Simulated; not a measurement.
# F6TiRb2K, r2SCAN: a self-consistent calculation at fixed positions

Program: an electronic-structure code (development build), plane waves with its own PAW datasets. The cell is a slab in vacuum. It was generated, and needn't be a real material.

## Input

Lengths are in Å, energies in eV and positions fractional. Keys for the starting density, mixing and convergence are left out.

```yaml
crystal:
  lattice:
    - [6.589191, 0.0, 0.0]
    - [3.206858, -5.373355, 0.0]
    - [0.0, 0.0, 13.723817]
  atoms:
    - { symbol: F, position: [0.435809, 0.970706, 0.225786] }
    - { symbol: F, position: [0.98536, 0.419871, 0.22542] }
    - { symbol: F, position: [0.824692, 0.278412, 0.058893] }
    - { symbol: F, position: [0.27725, 0.832114, 0.046321] }
    - { symbol: F, position: [0.253717, 0.271549, 0.050958] }
    - { symbol: F, position: [0.967838, 0.941753, 0.223623] }
    - { symbol: Ti, position: [0.093082, 0.139821, 0.125356] }
    - { symbol: Rb, position: [0.42541, 0.488611, 0.226348] }
    - { symbol: Rb, position: [0.78648, 0.802961, 0.056198] }
    - { symbol: K, position: [0.775954, 0.791138, 0.31735] }
kpoints:
  mp_grid: { grid: [3, 4, 1], shift: [0.0, 0.5, 0.0] }
magnetization:
  spin_polarized: false
scf:
  occupations: { method: fermi_dirac, width: 0.0128 }
  lower_state_search: "off"
hamiltonian:
  pseudopotentials: { kind: paw }
  xc: r2scan
basis:
  ecutwfc: 500
```

## Result

- Free energy: -15474.0779 eV per cell, -1547.4078 eV per atom (its zero depends on the PAW datasets)
- Energy extrapolated to zero smearing: -15474.0694 eV per cell
- Valence electrons: 81
- k-points at the start of the run: 6
- Spin: not polarised

Electrons near each atom are the smooth valence density's integral over a sphere (radii in Å: F 0.96, Ti 1.40, Rb 1.40, K 1.40). The spheres may overlap, only waves up to 11 Å⁻¹ are summed, and the values aren't ionic charges.

| Atom | Electrons |
|---|---|
| F 1 | 6.71 |
| F 2 | 6.73 |
| F 3 | 6.76 |
| F 4 | 6.70 |
| F 5 | 6.72 |
| F 6 | 6.72 |
| Ti 7 | 11.49 |
| Rb 8 | 7.44 |
| Rb 9 | 7.44 |
| K 10 | 7.96 |

Long-wave Fourier components of the smooth valence density, as the integral over the cell of the density times exp(-iG·r), in electrons:

| h k l | d, Å | Re | Im |
|---|---|---|---|
| 0 0 1 | 13.724 | 37.1 | -54.8 |
| 0 0 2 | 6.862 | -10.0 | -30.4 |
| 1 0 0 | 5.658 | 13.6 | -2.90 |
| 1 1 0 | 5.576 | -7.09 | -10.8 |
| 0 1 0 | 5.373 | 11.7 | -1.59 |
| 1 0 1 | 5.231 | 7.73 | -17.3 |
| 1 0 -1 | 5.231 | 8.89 | 0.79 |
| 1 1 1 | 5.166 | -3.80 | -5.67 |
| 1 1 -1 | 5.166 | 7.45 | -16.9 |
| 0 1 1 | 5.003 | 7.13 | -16.1 |
| 0 1 -1 | 5.003 | 6.41 | -1.43 |
| 0 0 3 | 4.575 | 2.23 | -2.70 |
| 1 0 2 | 4.365 | -10.3 | -12.3 |
| 1 0 -2 | 4.365 | 10.3 | 6.37 |

This state isn't known to be the ground state.
